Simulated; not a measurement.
# Rb2Br6Cd2, PBE: a self-consistent calculation at fixed positions

Program: an electronic-structure code (development build), plane waves with its own PAW datasets. The cell is a known structure type with other elements put in, at an estimated volume. It was generated, and needn't be a real material.

## Input

Lengths are in Å, energies in eV and positions fractional. Keys for the starting density, mixing and convergence are left out.

```yaml
crystal:
  lattice:
    - [7.884691, 0.0, 0.0]
    - [-3.942345, 6.828347, 0.0]
    - [0.0, 0.0, 6.74627]
  atoms:
    - { symbol: Rb, position: [0.6667, 0.3333, 0.25] }
    - { symbol: Rb, position: [0.3334, 0.6667, 0.75] }
    - { symbol: Br, position: [0.1667, 0.8333, 0.25] }
    - { symbol: Br, position: [0.3334, 0.1667, 0.75] }
    - { symbol: Br, position: [0.1667, 0.3334, 0.25] }
    - { symbol: Br, position: [0.8333, 0.1667, 0.75] }
    - { symbol: Br, position: [0.6666, 0.8333, 0.25] }
    - { symbol: Br, position: [0.8333, 0.6666, 0.75] }
    - { symbol: Cd, position: [0.0, 0.0, 0.0] }
    - { symbol: Cd, position: [0.0, 0.0, 0.5] }
kpoints:
  mp_grid: { grid: [3, 3, 3], shift: [0.0, 0.0, 0.0] }
magnetization:
  spin_polarized: false
scf:
  occupations: { method: fermi_dirac }
  lower_state_search: "off"
hamiltonian:
  pseudopotentials: { kind: paw }
  xc: pbe
basis:
  ecutwfc: 420
```

## Result

- Free energy: -39755.0294 eV per cell, -3975.5029 eV per atom (its zero depends on the PAW datasets)
- Energy extrapolated to zero smearing: -39755.0294 eV per cell
- Valence electrons: 100
- k-points at the start of the run: 8
- Spin: not polarised

Electrons near each atom are the smooth valence density's integral over a sphere (radii in Å: Rb 1.40, Br 1.40, Cd 1.40). The spheres may overlap, only waves up to 11 Å⁻¹ are summed, and the values aren't ionic charges.

| Atom | Electrons |
|---|---|
| Rb 1 | 7.42 |
| Rb 2 | 7.42 |
| Br 3 | 6.06 |
| Br 4 | 6.06 |
| Br 5 | 6.06 |
| Br 6 | 6.06 |
| Br 7 | 6.06 |
| Br 8 | 6.06 |
| Cd 9 | 18.54 |
| Cd 10 | 18.54 |

Long-wave Fourier components of the smooth valence density, as the integral over the cell of the density times exp(-iG·r), in electrons:

| h k l | d, Å | Re | Im |
|---|---|---|---|
| 0 1 0 | 6.828 | 35.0 | 0.00 |
| 1 0 0 | 6.828 | 35.0 | 0.00 |
| 1 -1 0 | 6.828 | 35.0 | 0.00 |
| 0 1 1 | 4.799 | -2.14 | 0.00 |
| 0 1 -1 | 4.799 | 2.14 | 0.00 |
| 1 0 1 | 4.799 | 2.14 | 0.00 |
| 1 0 -1 | 4.799 | -2.14 | 0.00 |
| 1 -1 1 | 4.799 | -2.14 | 0.00 |
| 1 -1 -1 | 4.799 | 2.14 | 0.00 |
| 1 1 0 | 3.942 | 33.4 | 0.00 |
| 1 -2 0 | 3.942 | 33.4 | 0.00 |
| 2 -1 0 | 3.942 | 33.4 | -0.01 |
| 0 2 0 | 3.414 | 13.5 | 0.00 |
| 2 0 0 | 3.414 | 13.5 | 0.00 |

This state isn't known to be the ground state.
